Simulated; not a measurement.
# Cs2O4H6, PBE: a self-consistent calculation at fixed positions

Program: an electronic-structure code (development build), plane waves with its own PAW datasets. The cell is a slab in vacuum. It was generated, and needn't be a real material.

## Input

Lengths are in Å, energies in eV and positions fractional. Keys for the starting density, mixing and convergence are left out.

```yaml
crystal:
  lattice:
    - [4.318139, 0.0, 0.0]
    - [1.953995, -10.098263, 0.0]
    - [0.0, 0.0, 20.3908318]
  atoms:
    - { symbol: Cs, position: [0.734218, 0.016718, 0.56893322] }
    - { symbol: Cs, position: [0.052654, 0.299686, 0.45648225] }
    - { symbol: O, position: [0.555818, 0.366974, 0.56118733] }
    - { symbol: O, position: [0.361529, 0.78419, 0.5290137] }
    - { symbol: O, position: [0.269366, 0.980932, 0.45696796] }
    - { symbol: O, position: [0.48494, 0.54205, 0.49754494] }
    - { symbol: H, position: [0.524911, 0.436579, 0.53149985] }
    - { symbol: H, position: [0.289627, 0.882552, 0.49117668] }
    - { symbol: H, position: [0.491408, 0.006319, 0.43290412] }
    - { symbol: H, position: [0.483556, 0.519057, 0.43106678] }
    - { symbol: H, position: [0.972981, 0.01697, 0.43196634] }
    - { symbol: H, position: [0.407637, 0.657423, 0.51196694] }
kpoints:
  mp_grid: { grid: [4, 2, 1], shift: [0.0, 0.0, 0.0] }
magnetization:
  spin_polarized: false
scf:
  occupations: { method: fermi_dirac }
hamiltonian:
  pseudopotentials: { kind: paw }
  xc: pbe
basis:
  ecutwfc: 420
```

## Result

- Free energy: -13700.8203 eV per cell, -1141.7350 eV per atom (its zero depends on the PAW datasets)
- Energy extrapolated to zero smearing: -13700.6992 eV per cell
- Valence electrons: 48
- k-points at the start of the run: 6
- Spin: not polarised

Electrons near each atom are the smooth valence density's integral over a sphere (radii in Å: Cs 1.40, O 0.95, H 0.66). The spheres may overlap, only waves up to 11 Å⁻¹ are summed, and the values aren't ionic charges.

| Atom | Electrons |
|---|---|
| Cs 1 | 6.68 |
| Cs 2 | 6.68 |
| O 3 | 5.72 |
| O 4 | 5.57 |
| O 5 | 5.69 |
| O 6 | 5.61 |
| H 7 | 1.32 |
| H 8 | 0.77 |
| H 9 | 0.69 |
| H 10 | 0.53 |
| H 11 | 0.53 |
| H 12 | 0.72 |

Long-wave Fourier components of the smooth valence density, as its integral over the cell times exp(-iG·r), in electrons:

| h k l | d, Å | Re | Im |
|---|---|---|---|
| 0 0 1 | 20.391 | -45.2 | 2.08 |
| 0 0 2 | 10.195 | 37.5 | -3.48 |
| 0 1 0 | 10.098 | 2.87 | -3.56 |
| 0 1 1 | 9.049 | -2.89 | 3.11 |
| 0 1 -1 | 9.049 | -1.48 | 2.59 |
| 0 1 2 | 7.175 | 1.80 | -1.03 |
| 0 1 -2 | 7.175 | -1.02 | -0.85 |
| 0 0 3 | 6.797 | -26.9 | 3.80 |
| 0 1 3 | 5.639 | -0.21 | -2.29 |
| 0 1 -3 | 5.639 | 3.96 | -0.94 |
| 0 0 4 | 5.098 | 15.9 | -3.10 |
| 0 2 0 | 5.049 | 7.69 | 8.89 |
| 0 2 1 | 4.901 | -8.12 | -8.24 |
| 0 2 -1 | 4.901 | -5.91 | -8.36 |

This state isn't known to be the ground state.
